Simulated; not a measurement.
# Th4Ge4, r2SCAN: a self-consistent calculation at fixed positions

Program: an electronic-structure code (development build), plane waves with its own PAW datasets. The cell is strained, with displaced atoms. It was generated, and needn't be a real material.

## Input

Lengths are in Å, energies in eV and positions fractional. Keys for the starting density, mixing and convergence are left out.

```yaml
crystal:
  lattice:
    - [-5.936188, 0.026652, 0.054681]
    - [-0.054681, -0.029702, 6.04647]
    - [2.968782, 5.920226, -3.080277]
  atoms:
    - { symbol: Th, position: [0.979067, 0.032472, 0.99832] }
    - { symbol: Th, position: [0.509205, 0.551904, 0.043439] }
    - { symbol: Th, position: [0.745603, 0.230389, 0.510591] }
    - { symbol: Th, position: [0.219996, 0.711378, 0.464842] }
    - { symbol: Ge, position: [0.777505, 0.775636, 0.514338] }
    - { symbol: Ge, position: [0.251916, 0.235833, 0.520022] }
    - { symbol: Ge, position: [0.007553, 0.473972, 0.991098] }
    - { symbol: Ge, position: [0.506591, 0.961599, 0.982389] }
kpoints:
  mp_grid: { grid: [4, 4, 3], shift: [0.0, 0.0, 0.0] }
magnetization:
  spin_polarized: false
scf:
  occupations: { method: fermi_dirac, width: 0.0573 }
  lower_state_search: "off"
hamiltonian:
  pseudopotentials: { kind: paw }
  xc: r2scan
basis:
  ecutwfc: 500
```

## Result

- Free energy: -70194.9339 eV per cell, -8774.3667 eV per atom (its zero depends on the PAW datasets)
- Energy extrapolated to zero smearing: -70194.9214 eV per cell
- Valence electrons: 104
- k-points at the start of the run: 26
- Spin: not polarised

Electrons near each atom are the smooth valence density's integral over a sphere (radii in Å: Th 1.40, Ge 1.40). The spheres may overlap, only waves up to 11 Å⁻¹ are summed, and the values aren't ionic charges.

| Atom | Electrons |
|---|---|
| Th 1 | 8.56 |
| Th 2 | 8.57 |
| Th 3 | 8.53 |
| Th 4 | 8.54 |
| Ge 5 | 13.44 |
| Ge 6 | 13.18 |
| Ge 7 | 13.47 |
| Ge 8 | 13.29 |

Long-wave Fourier components of the smooth valence density, as its integral over the cell times exp(-iG·r), in electrons:

| h k l | d, Å | Re | Im |
|---|---|---|---|
| 0 0 1 | 5.918 | -0.02 | 1.25 |
| 0 1 -1 | 5.406 | -5.14 | -1.42 |
| 0 1 0 | 5.362 | 2.24 | 1.61 |
| 1 0 0 | 5.325 | 3.24 | 1.42 |
| 1 0 -1 | 5.286 | -1.23 | -0.16 |
| 1 1 -1 | 4.275 | -0.26 | -6.33 |
| 1 -1 0 | 4.197 | 0.08 | 9.19 |
| 1 1 -2 | 3.466 | -22.3 | 0.08 |
| 1 1 0 | 3.464 | -22.7 | -0.05 |
| 1 -1 1 | 3.446 | -22.6 | 8.60 |
| 1 -1 -1 | 3.402 | -22.8 | 8.33 |
| 0 1 -2 | 3.319 | 5.35 | -1.68 |
| 1 0 1 | 3.300 | -3.02 | 1.35 |
| 0 1 1 | 3.289 | -0.14 | 3.74 |

This state isn't known to be the ground state.
